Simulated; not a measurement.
# Ru4B6, r2SCAN: a self-consistent calculation at fixed positions

Program: an electronic-structure code (development build), plane waves with its own PAW datasets. The cell matches entry 1510952 of the Crystallography Open Database, at 1.028 times its volume per atom.

## Input

Lengths are in Å, energies in eV and positions fractional. Keys for the starting density, mixing and convergence are left out.

```yaml
crystal:
  lattice:
    - [1.465996, 2.539178, 0.0]
    - [-1.465996, 2.539178, 0.0]
    - [0.0, 0.0, 12.9311]
  atoms:
    - { symbol: Ru, position: [0.3333, 0.3334, 0.13985] }
    - { symbol: Ru, position: [0.6666, 0.6667, 0.63985] }
    - { symbol: Ru, position: [0.3333, 0.3334, 0.36015] }
    - { symbol: Ru, position: [0.6667, 0.6667, 0.86015] }
    - { symbol: B, position: [0.3333, 0.3334, 0.9722] }
    - { symbol: B, position: [0.6666, 0.6667, 0.4722] }
    - { symbol: B, position: [0.3333, 0.3334, 0.5278] }
    - { symbol: B, position: [0.6667, 0.6667, 0.0278] }
    - { symbol: B, position: [0.3333, 0.3334, 0.75] }
    - { symbol: B, position: [0.6666, 0.6667, 0.25] }
kpoints:
  mp_grid: { grid: [7, 7, 2], shift: [0.0, 0.0, 0.0] }
magnetization:
  spin_polarized: false
scf:
  occupations: { method: fermi_dirac, width: 0.0156 }
  lower_state_search: "off"
hamiltonian:
  pseudopotentials: { kind: paw }
  xc: r2scan
basis:
  ecutwfc: 500
```

## Result

- Free energy: -24505.5342 eV per cell, -2450.5534 eV per atom (its zero depends on the PAW datasets)
- Energy extrapolated to zero smearing: -24505.5332 eV per cell
- Valence electrons: 82
- k-points at the start of the run: 50
- Spin: not polarised

Electrons near each atom are the smooth valence density's integral over a sphere (radii in Å: Ru 1.40, B 1.15). The spheres may overlap, only waves up to 11 Å⁻¹ are summed, and the values aren't ionic charges.

| Atom | Electrons |
|---|---|
| Ru 1 | 15.66 |
| Ru 2 | 15.66 |
| Ru 3 | 15.66 |
| Ru 4 | 15.66 |
| B 5 | 3.32 |
| B 6 | 3.32 |
| B 7 | 3.32 |
| B 8 | 3.32 |
| B 9 | 3.06 |
| B 10 | 3.06 |

Long-wave Fourier components of the smooth valence density, as its integral over the cell times exp(-iG·r), in electrons:

| h k l | d, Å | Re | Im |
|---|---|---|---|
| 0 0 2 | 6.466 | -6.10 | 0.00 |
| 0 0 4 | 3.233 | -30.6 | 0.00 |
| 0 1 0 | 2.539 | -19.2 | 0.01 |
| 1 0 0 | 2.539 | -19.2 | 0.00 |
| 1 1 0 | 2.539 | -19.2 | 0.00 |
| 0 1 1 | 2.492 | -18.8 | 0.01 |
| 0 1 -1 | 2.492 | 18.8 | -0.01 |
| 1 0 1 | 2.492 | -18.8 | 0.00 |
| 1 0 -1 | 2.492 | 18.8 | 0.00 |
| 1 1 1 | 2.492 | 18.8 | 0.00 |
| 1 1 -1 | 2.492 | -18.8 | 0.01 |
| 0 1 2 | 2.364 | 1.92 | 0.00 |
| 0 1 -2 | 2.364 | 1.92 | 0.00 |
| 1 0 2 | 2.364 | 1.92 | 0.00 |

This state isn't known to be the ground state.
